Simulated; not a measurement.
# S7SeLu4Cu4, PBE: a self-consistent calculation at fixed positions

Program: an electronic-structure code (development build), plane waves with its own PAW datasets. The cell is a crystal's, with a point defect. It was generated, and needn't be a real material.

## Input

Lengths are in Å, energies in eV and positions fractional. Keys for the starting density, mixing and convergence are left out.

```yaml
crystal:
  lattice:
    - [13.147616, -0.386986, -0.144715]
    - [-0.115072, 3.953106, 0.024959]
    - [-0.068687, 0.03984, 6.344569]
  atoms:
    - { symbol: S, position: [0.462359, 0.257698, 0.759547] }
    - { symbol: Se, position: [0.04452, 0.765199, 0.261679] }
    - { symbol: S, position: [0.964567, 0.270373, 0.731511] }
    - { symbol: S, position: [0.539018, 0.738724, 0.249151] }
    - { symbol: S, position: [0.295868, 0.278494, 0.220431] }
    - { symbol: S, position: [0.213465, 0.775647, 0.730407] }
    - { symbol: S, position: [0.796325, 0.245888, 0.269308] }
    - { symbol: S, position: [0.703703, 0.759755, 0.763031] }
    - { symbol: Lu, position: [0.132856, 0.253477, 0.484489] }
    - { symbol: Lu, position: [0.374088, 0.737423, 0.992268] }
    - { symbol: Lu, position: [0.633327, 0.236085, 0.997166] }
    - { symbol: Lu, position: [0.865876, 0.75878, 0.506967] }
    - { symbol: Cu, position: [0.450242, 0.262093, 0.396622], spin: 1.0 }
    - { symbol: Cu, position: [0.046079, 0.774047, 0.898595], spin: 1.0 }
    - { symbol: Cu, position: [0.936278, 0.237188, 0.102359], spin: 1.0 }
    - { symbol: Cu, position: [0.561158, 0.73641, 0.607326], spin: 1.0 }
kpoints:
  mp_grid: { grid: [2, 5, 3], shift: [0.5, 0.5, 0.0] }
magnetization:
  spin_polarized: true
scf:
  occupations: { method: fermi_dirac }
hamiltonian:
  pseudopotentials: { kind: paw }
  xc: pbe
total_charge: -1
basis:
  ecutwfc: 420
```

## Result

- Free energy: -97222.1695 eV per cell, -6076.3856 eV per atom (its zero depends on the PAW datasets)
- Energy extrapolated to zero smearing: -97222.0680 eV per cell
- Valence electrons: 235
- k-points at the start of the run: 15
- Spin: collinear, with every site's spin moment under 0.01 μB

Electrons near each atom are the smooth valence density's integral over a sphere (radii in Å: S 1.32, Se 1.40, Lu 1.40, Cu 1.40). The spheres may overlap, only waves up to 11 Å⁻¹ are summed, and the values aren't ionic charges.

| Atom | Electrons |
|---|---|
| S 1 | 5.51 |
| Se 2 | 15.36 |
| S 3 | 5.50 |
| S 4 | 5.51 |
| S 5 | 5.49 |
| S 6 | 5.42 |
| S 7 | 5.57 |
| S 8 | 5.61 |
| Lu 9 | 22.95 |
| Lu 10 | 22.94 |
| Lu 11 | 22.88 |
| Lu 12 | 22.90 |
| Cu 13 | 18.65 |
| Cu 14 | 18.57 |
| Cu 15 | 18.68 |
| Cu 16 | 18.83 |

Long-wave Fourier components of the smooth valence density, as its integral over the cell times exp(-iG·r), in electrons:

| h k l | d, Å | Re | Im |
|---|---|---|---|
| 1 0 0 | 13.129 | 8.28 | 0.99 |
| 2 0 0 | 6.564 | 55.5 | -3.95 |
| 0 0 1 | 6.343 | -0.63 | -8.88 |
| 1 0 -1 | 5.760 | -5.10 | 11.6 |
| 1 0 1 | 5.664 | -14.4 | -10.0 |
| 2 0 -1 | 4.611 | -17.2 | 11.3 |
| 2 0 1 | 4.514 | 19.6 | -2.88 |
| 3 0 0 | 4.376 | 4.64 | -4.54 |
| 0 1 0 | 3.948 | 2.52 | 8.70 |
| 1 -1 0 | 3.843 | 6.01 | -5.17 |
| 1 1 0 | 3.721 | 9.30 | 11.2 |
| 3 0 -1 | 3.639 | 93.5 | -1.31 |
| 3 0 1 | 3.567 | 75.0 | 0.76 |
| 2 -1 0 | 3.474 | 17.6 | -12.1 |

This state isn't known to be the ground state.
